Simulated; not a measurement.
# O2H2Br6, r2SCAN: a self-consistent calculation at fixed positions

Program: an electronic-structure code (development build), plane waves with its own PAW datasets. The cell is a known structure type with other elements put in, at an estimated volume, with no exact symmetry. It was generated, and needn't be a real material.

## Input

Lengths are in Å, energies in eV and positions fractional. Keys for the starting density, mixing and convergence are left out.

```yaml
crystal:
  lattice:
    - [0.01010415, 3.69206762, -0.05918103]
    - [7.66442387, -1.82396237, 0.34493799]
    - [3.08012609, 0.14047852, -8.25395475]
  atoms:
    - { symbol: O, position: [0.71192, 0.463359, 0.577533] }
    - { symbol: O, position: [0.306258, 0.54559, 0.419774] }
    - { symbol: H, position: [0.196555, 0.398407, 0.678906] }
    - { symbol: H, position: [0.789447, 0.602256, 0.310195] }
    - { symbol: Br, position: [0.331884, 0.66224, 0.74294] }
    - { symbol: Br, position: [0.654579, 0.343878, 0.248934] }
    - { symbol: Br, position: [0.589771, 0.235652, 0.931124] }
    - { symbol: Br, position: [0.358495, 0.771912, 0.06181] }
    - { symbol: Br, position: [0.072342, 0.100607, 0.653755] }
    - { symbol: Br, position: [0.961813, 0.907345, 0.353908] }
kpoints:
  mp_grid: { grid: [5, 3, 2], shift: [0.0, 0.5, 0.5] }
magnetization:
  spin_polarized: false
scf:
  occupations: { method: cold, width: 0.056 }
  lower_state_search: "off"
hamiltonian:
  pseudopotentials: { kind: paw }
  xc: r2scan
basis:
  ecutwfc: 500
```

## Result

- Free energy: -17909.1263 eV per cell, -1790.9126 eV per atom (its zero depends on the PAW datasets)
- Energy extrapolated to zero smearing: -17909.1251 eV per cell
- Valence electrons: 56
- k-points at the start of the run: 15
- Spin: not polarised

Electrons near each atom are the smooth valence density's integral over a sphere (radii in Å: O 0.95, H 0.66, Br 1.40). The spheres may overlap, only waves up to 11 Å⁻¹ are summed, and the values aren't ionic charges.

| Atom | Electrons |
|---|---|
| O 1 | 5.15 |
| O 2 | 5.15 |
| H 3 | 0.34 |
| H 4 | 0.34 |
| Br 5 | 5.72 |
| Br 6 | 5.73 |
| Br 7 | 5.73 |
| Br 8 | 5.73 |
| Br 9 | 5.75 |
| Br 10 | 5.74 |

Long-wave Fourier components of the smooth valence density, as its integral over the cell times exp(-iG·r), in electrons:

| h k l | d, Å | Re | Im |
|---|---|---|---|
| 0 0 1 | 8.370 | -7.02 | 0.31 |
| 0 1 0 | 7.296 | -7.61 | 0.16 |
| 0 1 1 | 6.611 | 8.28 | -0.23 |
| 0 1 -1 | 4.809 | 3.60 | -0.49 |
| 0 1 2 | 4.244 | -2.28 | 0.92 |
| 0 0 2 | 4.185 | -0.67 | -0.01 |
| 0 2 1 | 3.805 | -5.50 | 0.16 |
| 0 2 0 | 3.648 | 0.86 | -0.12 |
| 1 -1 0 | 3.582 | -0.53 | -1.75 |
| 1 0 0 | 3.574 | -4.73 | -1.59 |
| 1 0 1 | 3.421 | -3.46 | -0.38 |
| 1 -1 -1 | 3.349 | -6.49 | -0.46 |
| 0 2 2 | 3.305 | 1.13 | 0.42 |
| 1 -1 1 | 3.241 | -9.86 | -0.67 |

This state isn't known to be the ground state.
